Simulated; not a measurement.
# TmCl2, PBE +U with spin-orbit coupling: a self-consistent calculation at fixed positions

Program: an electronic-structure code (development build), plane waves with its own PAW datasets. The cell is a known structure type with other elements put in, at an estimated volume. It was generated, and needn't be a real material.

## Input

Lengths are in Å, energies in eV and positions fractional. Keys for the starting density, mixing and convergence are left out.

```yaml
crystal:
  lattice:
    - [0.0, 3.26295833, 3.26295833]
    - [3.26295833, 0.0, 3.26295833]
    - [3.26295833, 3.26295833, 0.0]
  atoms:
    - { symbol: Tm, position: [0.0, 0.0, 0.0] }
    - { symbol: Cl, position: [0.25, 0.25, 0.25] }
    - { symbol: Cl, position: [0.75, 0.75, 0.75] }
kpoints:
  mp_grid: { grid: [5, 5, 5], shift: [0.0, 0.0, 0.0] }
magnetization:
  noncollinear: true
  spin_orbit: true
scf:
  occupations: { method: gaussian, width: 0.0333 }
hamiltonian:
  pseudopotentials: { kind: paw_fr }
  xc: pbe
  hubbard:
    projectors: all-electron-ortho-atomic
    sites: [{ species: Tm, l: f, u_eff: 6.96 }]
basis:
  ecutwfc: 420
```

## Result

- Free energy: -15090.0021 eV per cell, -5030.0007 eV per atom (its zero depends on the PAW datasets)
- Energy extrapolated to zero smearing: -15089.9931 eV per cell
- Valence electrons: 37
- k-points at the start of the run: 63 (the crystal's symmetry wasn't imposed)
- Spin: spinor wavefunctions, with every site's spin moment under 0.01 μB

Electrons near each atom are the smooth valence density's integral over a sphere (radii in Å: Tm 1.40, Cl 1.28). The spheres may overlap, only waves up to 11 Å⁻¹ are summed, and the values aren't ionic charges.

| Atom | Electrons |
|---|---|
| Tm 1 | 20.80 |
| Cl 2 | 6.31 |
| Cl 3 | 6.31 |

Eigenvalues of the Hubbard occupation matrices (spin and orbital together):

- Tm 1 4f: 0.46 0.46 1.00 1.00 1.00 1.00 1.00 1.00 1.00 1.00 1.00 1.00 1.00 1.00

Long-wave Fourier components of the smooth valence density, as the integral over the cell of the density times exp(-iG·r), in electrons:

| h k l | d, Å | Re | Im |
|---|---|---|---|
| 0 0 1 | 3.768 | 17.7 | 0.00 |
| 0 1 0 | 3.768 | 17.7 | 0.00 |
| 1 0 0 | 3.768 | 17.7 | 0.00 |
| 1 1 1 | 3.768 | 17.7 | 0.00 |
| 0 1 1 | 3.263 | 8.68 | 0.00 |
| 1 0 1 | 3.263 | 8.68 | 0.00 |
| 1 1 0 | 3.263 | 8.68 | 0.00 |
| 0 1 -1 | 2.307 | 17.7 | 0.00 |
| 1 0 -1 | 2.307 | 17.7 | 0.00 |
| 1 1 2 | 2.307 | 17.7 | 0.00 |
| 1 2 1 | 2.307 | 17.7 | 0.00 |
| 1 -1 0 | 2.307 | 17.7 | 0.00 |
| 2 1 1 | 2.307 | 17.7 | 0.00 |
| 0 1 2 | 1.968 | 11.6 | 0.00 |

A later search on this cell and these settings reached a lower state, so the state above isn't the ground state. An open f shell has many self-consistent states, and a run often ends in a higher one.
